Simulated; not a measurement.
# TlPd3, PBE: a self-consistent calculation at fixed positions

Program: an electronic-structure code (development build), plane waves with its own PAW datasets. The cell matches entry 1522856 of the Crystallography Open Database, at 0.985 times its volume per atom.

## Input

Lengths are in Å, energies in eV and positions fractional. Keys for the starting density, mixing and convergence are left out.

```yaml
crystal:
  lattice:
    - [0.0, 4.124855, 0.0]
    - [4.124855, 0.0, 0.0]
    - [2.062428, 2.062428, -3.729382]
  atoms:
    - { symbol: Tl, position: [0.0, 0.0, 0.0] }
    - { symbol: Pd, position: [0.75, 0.25, 0.5] }
    - { symbol: Pd, position: [0.25, 0.75, 0.5] }
    - { symbol: Pd, position: [0.5, 0.5, 0.0] }
kpoints:
  mp_grid: { grid: [5, 5, 5], shift: [0.0, 0.0, 0.0] }
magnetization:
  spin_polarized: false
scf:
  occupations: { method: fermi_dirac }
  lower_state_search: "off"
hamiltonian:
  pseudopotentials: { kind: paw }
  xc: pbe
basis:
  ecutwfc: 420
```

## Result

- Free energy: -32363.3578 eV per cell, -8090.8395 eV per atom (its zero depends on the PAW datasets)
- Energy extrapolated to zero smearing: -32363.3317 eV per cell
- Valence electrons: 67
- k-points at the start of the run: 18
- Spin: not polarised

Electrons near each atom are the smooth valence density's integral over a sphere (radii in Å: Tl 1.40, Pd 1.40). The spheres may overlap, only waves up to 11 Å⁻¹ are summed, and the values aren't ionic charges.

| Atom | Electrons |
|---|---|
| Tl 1 | 11.50 |
| Pd 2 | 17.37 |
| Pd 3 | 17.37 |
| Pd 4 | 17.36 |

Long-wave Fourier components of the smooth valence density, as its integral over the cell times exp(-iG·r), in electrons:

| h k l | d, Å | Re | Im |
|---|---|---|---|
| 0 0 1 | 3.729 | -5.06 | 0.00 |
| 0 1 1 | 3.610 | -5.04 | 0.00 |
| 1 0 0 | 3.610 | -5.04 | 0.00 |
| 0 1 0 | 3.610 | -5.04 | 0.00 |
| 1 0 1 | 3.610 | -5.04 | 0.00 |
| 1 1 1 | 2.917 | -4.70 | 0.00 |
| 1 -1 0 | 2.917 | -4.70 | 0.00 |
| 1 1 0 | 2.297 | 31.6 | 0.00 |
| 1 1 2 | 2.297 | 31.6 | 0.00 |
| 1 -1 -1 | 2.297 | 31.6 | 0.00 |
| 1 -1 1 | 2.297 | 31.6 | 0.00 |
| 0 1 2 | 2.129 | -3.85 | 0.00 |
| 1 0 2 | 2.129 | -3.85 | 0.00 |
| 0 1 -1 | 2.129 | -3.85 | 0.00 |

This state isn't known to be the ground state.
